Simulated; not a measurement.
# Cd2Te2, a composed functional: a self-consistent calculation at fixed positions

Program: an electronic-structure code (development build), plane waves with its own PAW datasets. The cell is strained, with displaced atoms. It was generated, and needn't be a real material.

## Input

Lengths are in Å, energies in eV and positions fractional. Keys for the starting density, mixing and convergence are left out.

```yaml
crystal:
  lattice:
    - [-3.137862, -0.102633, 3.263837]
    - [2.983455, 0.046146, 3.109431]
    - [0.148779, 6.205951, -0.056487]
  atoms:
    - { symbol: Cd, position: [0.004148, 0.982829, 0.011668] }
    - { symbol: Cd, position: [0.504162, 0.475055, 0.505489] }
    - { symbol: Te, position: [0.977728, 0.979325, 0.492064] }
    - { symbol: Te, position: [0.535542, 0.495328, 0.989101] }
kpoints:
  mp_grid: { grid: [4, 4, 3], shift: [0.0, 0.5, 0.0] }
magnetization:
  spin_polarized: false
scf:
  occupations: { method: fermi_dirac, width: 0.0156 }
  lower_state_search: "off"
hamiltonian:
  pseudopotentials: { kind: paw }
  xc: { exchange: r2scan, correlation: pbe }
basis:
  ecutwfc: 500
```

## Result

- Free energy: -30526.0689 eV per cell, -7631.5172 eV per atom (its zero depends on the PAW datasets)
- Energy extrapolated to zero smearing: -30526.0688 eV per cell
- Valence electrons: 72
- k-points at the start of the run: 24
- Spin: not polarised

Electrons near each atom are the smooth valence density's integral over a sphere (radii in Å: Cd 1.40, Te 1.40). The spheres may overlap, only waves up to 11 Å⁻¹ are summed, and the values aren't ionic charges.

| Atom | Electrons |
|---|---|
| Cd 1 | 18.50 |
| Cd 2 | 18.50 |
| Te 3 | 14.11 |
| Te 4 | 14.11 |

Long-wave Fourier components of the smooth valence density, as its integral over the cell times exp(-iG·r), in electrons:

| h k l | d, Å | Re | Im |
|---|---|---|---|
| 0 0 1 | 6.200 | -0.05 | -0.43 |
| 1 0 0 | 4.520 | 0.19 | 4.50 |
| 0 1 0 | 4.305 | 0.01 | 0.43 |
| 1 0 -1 | 3.736 | 8.56 | 3.07 |
| 0 1 1 | 3.574 | 8.24 | -0.67 |
| 1 0 1 | 3.574 | 8.33 | -2.76 |
| 0 1 -1 | 3.499 | 7.67 | 5.04 |
| 1 1 0 | 3.183 | 46.8 | 3.69 |
| 0 0 2 | 3.100 | 46.4 | -0.70 |
| 1 -1 0 | 3.055 | 45.6 | -6.57 |
| 1 1 -1 | 2.851 | -0.07 | -4.38 |
| 1 1 1 | 2.813 | 0.44 | -4.98 |
| 1 -1 -1 | 2.794 | -0.33 | -1.29 |
| 1 -1 1 | 2.690 | -0.10 | -1.91 |

This state isn't known to be the ground state.
